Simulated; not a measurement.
# Ca2C2O6, BLYP: a self-consistent calculation at fixed positions

Program: an electronic-structure code (development build), plane waves with its own PAW datasets. The cell is strained, with displaced atoms. It was generated, and needn't be a real material.

## Input

Lengths are in Å, energies in eV and positions fractional. Keys for the starting density, mixing and convergence are left out.

```yaml
crystal:
  lattice:
    - [4.978207, -0.023263, -0.04003]
    - [-2.50925, 4.139979, 0.050685]
    - [-2.542366, 1.428929, 5.534971]
  atoms:
    - { symbol: Ca, position: [0.01682, 0.009112, 0.002931] }
    - { symbol: Ca, position: [0.523366, 0.509541, 0.497333] }
    - { symbol: C, position: [0.272693, 0.765362, 0.752095] }
    - { symbol: C, position: [0.748974, 0.254916, 0.252734] }
    - { symbol: O, position: [0.492581, 0.744515, 0.743732] }
    - { symbol: O, position: [0.26062, 0.008061, 0.772921] }
    - { symbol: O, position: [0.979164, 0.478385, 0.753841] }
    - { symbol: O, position: [0.495309, 0.240202, 0.257156] }
    - { symbol: O, position: [0.766481, 0.004587, 0.271232] }
    - { symbol: O, position: [0.012347, 0.508486, 0.254891] }
kpoints:
  mp_grid: { grid: [5, 5, 3], shift: [0.5, 0.0, 0.5] }
magnetization:
  spin_polarized: false
scf:
  occupations: { method: fermi_dirac }
  lower_state_search: "off"
hamiltonian:
  pseudopotentials: { kind: paw }
  xc: blyp
basis:
  ecutwfc: 420
```

## Result

- Free energy: -7571.6466 eV per cell, -757.1647 eV per atom (its zero depends on the PAW datasets)
- Energy extrapolated to zero smearing: -7571.6466 eV per cell
- Valence electrons: 64
- k-points at the start of the run: 38
- Spin: not polarised

Electrons near each atom are the smooth valence density's integral over a sphere (radii in Å: Ca 1.40, C 1.06, O 0.95). The spheres may overlap, only waves up to 11 Å⁻¹ are summed, and the values aren't ionic charges.

| Atom | Electrons |
|---|---|
| Ca 1 | 8.70 |
| Ca 2 | 8.70 |
| C 3 | 6.19 |
| C 4 | 6.68 |
| O 5 | 6.16 |
| O 6 | 6.03 |
| O 7 | 5.90 |
| O 8 | 6.10 |
| O 9 | 6.14 |
| O 10 | 6.09 |

Long-wave Fourier components of the smooth valence density, as the integral over the cell of the density times exp(-iG·r), in electrons:

| h k l | d, Å | Re | Im |
|---|---|---|---|
| 0 0 1 | 5.504 | -0.47 | -0.30 |
| 1 -1 -1 | 4.166 | 0.20 | -0.52 |
| 1 0 0 | 4.105 | -0.10 | 0.19 |
| 0 1 0 | 3.991 | 0.30 | -0.86 |
| 1 0 -1 | 3.785 | -0.38 | -1.94 |
| 1 -1 0 | 3.767 | -1.72 | -0.76 |
| 0 1 1 | 3.714 | -0.46 | -0.92 |
| 1 -1 -2 | 3.004 | 23.4 | -0.35 |
| 1 0 1 | 2.950 | 23.2 | -3.70 |
| 0 1 -1 | 2.897 | 22.7 | -0.41 |
| 0 0 2 | 2.752 | -18.5 | 2.96 |
| 1 0 -2 | 2.615 | 0.17 | 0.17 |
| 0 1 2 | 2.597 | 0.80 | 2.17 |
| 1 -1 1 | 2.587 | -0.17 | -1.39 |

This state isn't known to be the ground state.
